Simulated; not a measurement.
# Br6Mo2Cl2Sm2, r2SCAN +U: a self-consistent calculation at fixed positions

Program: an electronic-structure code (development build), plane waves with its own PAW datasets. The cell is a known structure type with other elements put in, then strained and with its atoms displaced. It was generated, and needn't be a real material.

## Input

Lengths are in Å, energies in eV and positions fractional. Keys for the starting density, mixing and convergence are left out.

```yaml
crystal:
  lattice:
    - [-0.052836, 4.6473, 0.158023]
    - [5.922476, -2.388763, -0.015812]
    - [-2.540207, 1.962077, -11.926257]
  atoms:
    - { symbol: Br, position: [0.652369, 0.048614, 0.743122] }
    - { symbol: Br, position: [0.357867, 0.968397, 0.26156] }
    - { symbol: Mo, position: [0.611469, 0.795539, 0.564112] }
    - { symbol: Mo, position: [0.379829, 0.190672, 0.430454] }
    - { symbol: Br, position: [0.433096, 0.469255, 0.618962] }
    - { symbol: Br, position: [0.570042, 0.527404, 0.383104] }
    - { symbol: Cl, position: [0.111606, 0.320244, 0.09494] }
    - { symbol: Cl, position: [0.882636, 0.672908, 0.905171] }
    - { symbol: Sm, position: [0.22859, 0.231878, 0.795712] }
    - { symbol: Sm, position: [0.780208, 0.766853, 0.201865] }
    - { symbol: Br, position: [0.828538, 0.113169, 0.443144] }
    - { symbol: Br, position: [0.166694, 0.88805, 0.558492] }
kpoints:
  mp_grid: { grid: [4, 3, 2], shift: [0.0, 0.5, 0.5] }
magnetization:
  spin_polarized: false
scf:
  occupations: { method: fermi_dirac, width: 0.0509 }
hamiltonian:
  pseudopotentials: { kind: paw }
  xc: r2scan
  hubbard:
    projectors: all-electron-ortho-atomic
    sites: [{ species: Br, l: p, u_eff: 2.82 }]
basis:
  ecutwfc: 500
```

## Result

- Free energy: -45364.7555 eV per cell, -3780.3963 eV per atom (its zero depends on the PAW datasets)
- Energy extrapolated to zero smearing: -45364.6857 eV per cell
- Valence electrons: 116
- k-points at the start of the run: 12
- Spin: not polarised

Electrons near each atom are the smooth valence density's integral over a sphere (radii in Å: Br 1.40, Mo 1.40, Cl 1.28, Sm 1.40). The spheres may overlap, only waves up to 11 Å⁻¹ are summed, and the values aren't ionic charges.

| Atom | Electrons |
|---|---|
| Br 1 | 6.56 |
| Br 2 | 6.69 |
| Mo 3 | 13.36 |
| Mo 4 | 13.49 |
| Br 5 | 6.67 |
| Br 6 | 6.67 |
| Cl 7 | 6.15 |
| Cl 8 | 6.15 |
| Sm 9 | 13.76 |
| Sm 10 | 13.71 |
| Br 11 | 6.59 |
| Br 12 | 6.58 |

Eigenvalues of the Hubbard occupation matrices (for one spin):

- Br 1 4p: 0.84 0.86 0.90
- Br 2 4p: 0.82 0.87 0.90
- Br 5 4p: 0.82 0.87 0.91
- Br 6 4p: 0.82 0.86 0.90
- Br 11 4p: 0.81 0.88 0.91
- Br 12 4p: 0.81 0.88 0.91

Long-wave Fourier components of the smooth valence density, as its integral over the cell times exp(-iG·r), in electrons:

| h k l | d, Å | Re | Im |
|---|---|---|---|
| 0 0 1 | 11.957 | -27.4 | -0.21 |
| 0 0 2 | 5.979 | -3.36 | 0.43 |
| 0 1 0 | 5.755 | 13.3 | -0.52 |
| 0 1 -1 | 5.690 | -21.9 | 0.43 |
| 0 1 1 | 4.795 | 0.25 | -0.84 |
| 0 1 -2 | 4.685 | -25.2 | 0.47 |
| 1 -1 1 | 4.301 | -10.4 | 0.06 |
| 1 0 0 | 4.290 | -13.4 | -0.05 |
| 1 -1 0 | 4.272 | 32.8 | -1.20 |
| 1 0 1 | 4.086 | 32.7 | 0.11 |
| 1 0 -1 | 3.991 | 13.0 | 0.80 |
| 0 0 3 | 3.986 | -21.9 | -0.80 |
| 1 -1 2 | 3.855 | 12.5 | 0.39 |
| 1 -1 -1 | 3.792 | 3.99 | -0.07 |

This state isn't known to be the ground state.
